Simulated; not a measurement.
# LuAg2PS4, r2SCAN: a self-consistent calculation at fixed positions

Program: an electronic-structure code (development build), plane waves with its own PAW datasets. The cell is a known structure type with other elements put in, at an estimated volume. It was generated, and needn't be a real material.

## Input

Lengths are in Å, energies in eV and positions fractional. Keys for the starting density, mixing and convergence are left out.

```yaml
crystal:
  lattice:
    - [-3.213042, 3.213042, 3.948836]
    - [3.213042, -3.213042, 3.948836]
    - [3.213042, 3.213042, -3.948836]
  atoms:
    - { symbol: Lu, position: [0.5, 0.5, 0.0] }
    - { symbol: Ag, position: [0.75, 0.25, 0.5] }
    - { symbol: Ag, position: [0.25, 0.75, 0.5] }
    - { symbol: P, position: [0.0, 0.0, 0.0] }
    - { symbol: S, position: [0.32111, 0.32111, 0.36262] }
    - { symbol: S, position: [0.67889, 0.04151, 0.0] }
    - { symbol: S, position: [0.95849, 0.95849, 0.63738] }
    - { symbol: S, position: [0.04151, 0.67889, 0.0] }
kpoints:
  mp_grid: { grid: [4, 4, 4], shift: [0.0, 0.0, 0.0] }
magnetization:
  spin_polarized: false
scf:
  occupations: { method: tetrahedron }
  lower_state_search: "off"
hamiltonian:
  pseudopotentials: { kind: paw }
  xc: r2scan
basis:
  ecutwfc: 500
```

## Result

- Free energy: -34335.1302 eV per cell, -4291.8913 eV per atom (its zero depends on the PAW datasets)
- Valence electrons: 92
- k-points at the start of the run: 13
- Spin: not polarised

Electrons near each atom are the smooth valence density's integral over a sphere (radii in Å: Lu 1.40, Ag 1.40, P 1.39, S 1.32). The spheres may overlap, only waves up to 11 Å⁻¹ are summed, and the values aren't ionic charges.

| Atom | Electrons |
|---|---|
| Lu 1 | 22.57 |
| Ag 2 | 18.13 |
| Ag 3 | 18.13 |
| P 4 | 6.04 |
| S 5 | 5.63 |
| S 6 | 5.63 |
| S 7 | 5.63 |
| S 8 | 5.63 |

Long-wave Fourier components of the smooth valence density, as its integral over the cell times exp(-iG·r), in electrons:

| h k l | d, Å | Re | Im |
|---|---|---|---|
| 0 1 0 | 4.984 | -13.0 | 0.00 |
| 0 1 -1 | 4.984 | -13.0 | 0.00 |
| 1 0 0 | 4.984 | -13.0 | 0.00 |
| 1 0 -1 | 4.984 | -13.0 | 0.00 |
| 0 0 1 | 4.544 | -4.91 | 0.00 |
| 1 -1 0 | 4.544 | -4.91 | 0.00 |
| 1 1 -1 | 3.949 | -10.2 | 0.00 |
| 1 -1 1 | 3.213 | 38.6 | 0.00 |
| 1 -1 -1 | 3.213 | 38.6 | 0.00 |
| 0 2 -1 | 2.981 | 43.4 | -8.38 |
| 1 1 0 | 2.981 | 43.4 | 8.38 |
| 1 1 -2 | 2.981 | 43.4 | 8.38 |
| 2 0 -1 | 2.981 | 43.4 | -8.38 |
| 0 1 1 | 2.701 | -16.3 | 4.61 |

This state isn't known to be the ground state.
